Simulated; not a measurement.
# GeCNOH4, r2SCAN: a self-consistent calculation at fixed positions

Program: an electronic-structure code (development build), plane waves with its own PAW datasets. The system is an isolated atom, molecule or cluster in a periodic box.

## Input

Lengths are in Å, energies in eV and positions fractional. Keys for the starting density, mixing and convergence are left out.

```yaml
crystal:
  lattice:
    - [12.404719, 0.0, 0.0]
    - [0.0, 12.390483, 0.0]
    - [0.0, 0.0, 12.412429]
  atoms:
    - { symbol: Ge, position: [0.570329819, 0.488372217, 0.395285108], spin: 1.0 }
    - { symbol: C, position: [0.41964139, 0.477549279, 0.46206714] }
    - { symbol: "N", position: [0.42609102, 0.497529269, 0.57238935] }
    - { symbol: O, position: [0.426133261, 0.581934627, 0.604714892] }
    - { symbol: H, position: [0.610078408, 0.604481913, 0.42053133] }
    - { symbol: H, position: [0.632402053, 0.410231648, 0.442668446] }
    - { symbol: H, position: [0.367597947, 0.528495582, 0.421975098] }
    - { symbol: H, position: [0.391757263, 0.395518087, 0.446033487] }
kpoints:
  mp_grid: { grid: [1, 1, 1], shift: [0.0, 0.0, 0.0] }
magnetization:
  spin_polarized: true
scf:
  occupations: { method: fermi_dirac }
hamiltonian:
  pseudopotentials: { kind: paw }
  xc: r2scan
basis:
  ecutwfc: 500
```

## Result

- Free energy: -5565.7707 eV per cell, -695.7213 eV per atom (its zero depends on the PAW datasets)
- Energy extrapolated to zero smearing: -5565.7664 eV per cell
- Valence electrons: 33
- k-points at the start of the run: 1
- Spin: collinear
- Total spin moment of the cell: about 1.0 μB

Electrons near each atom are the smooth valence density's integral over a sphere (radii in Å: Ge 1.40, C 1.06, N 1.02, O 0.95, H 0.66). The spheres may overlap, only waves up to 11 Å⁻¹ are summed, and the values aren't ionic charges. The spin moments are the program's own, from other spheres that don't overlap.

| Atom | Electrons | Spin moment, μB |
|---|---|---|
| Ge 1 | 13.39 | 0.02 |
| C 2 | 4.73 | 0.01 |
| N 3 | 6.16 | 0.03 |
| O 4 | 6.21 | 0.06 |
| H 5 | 0.68 | 0.02 |
| H 6 | 0.81 | 0.02 |
| H 7 | 0.95 | 0.01 |
| H 8 | 0.88 | 0.00 |

Long-wave Fourier components of the smooth valence density, as its integral over the cell times exp(-iG·r), in electrons:

| h k l | d, Å | Re | Im |
|---|---|---|---|
| 0 0 1 | 12.412 | -27.0 | -4.94 |
| 1 0 0 | 12.405 | -28.2 | -0.85 |
| 0 1 0 | 12.390 | -30.7 | 1.00 |
| 1 0 1 | 8.774 | 28.6 | 5.29 |
| 1 0 -1 | 8.774 | 17.4 | -2.93 |
| 0 1 1 | 8.769 | 22.7 | 4.44 |
| 0 1 -1 | 8.769 | 27.6 | -5.63 |
| 1 1 0 | 8.766 | 27.4 | -0.37 |
| 1 -1 0 | 8.766 | 25.1 | 1.55 |
| 1 1 1 | 7.161 | -25.4 | -3.93 |
| 1 1 -1 | 7.161 | -19.2 | 3.19 |
| 1 -1 1 | 7.161 | -27.9 | -6.47 |
| 1 -1 -1 | 7.161 | -13.3 | 3.33 |
| 0 0 2 | 6.206 | 12.7 | 7.37 |

This state isn't known to be the ground state.
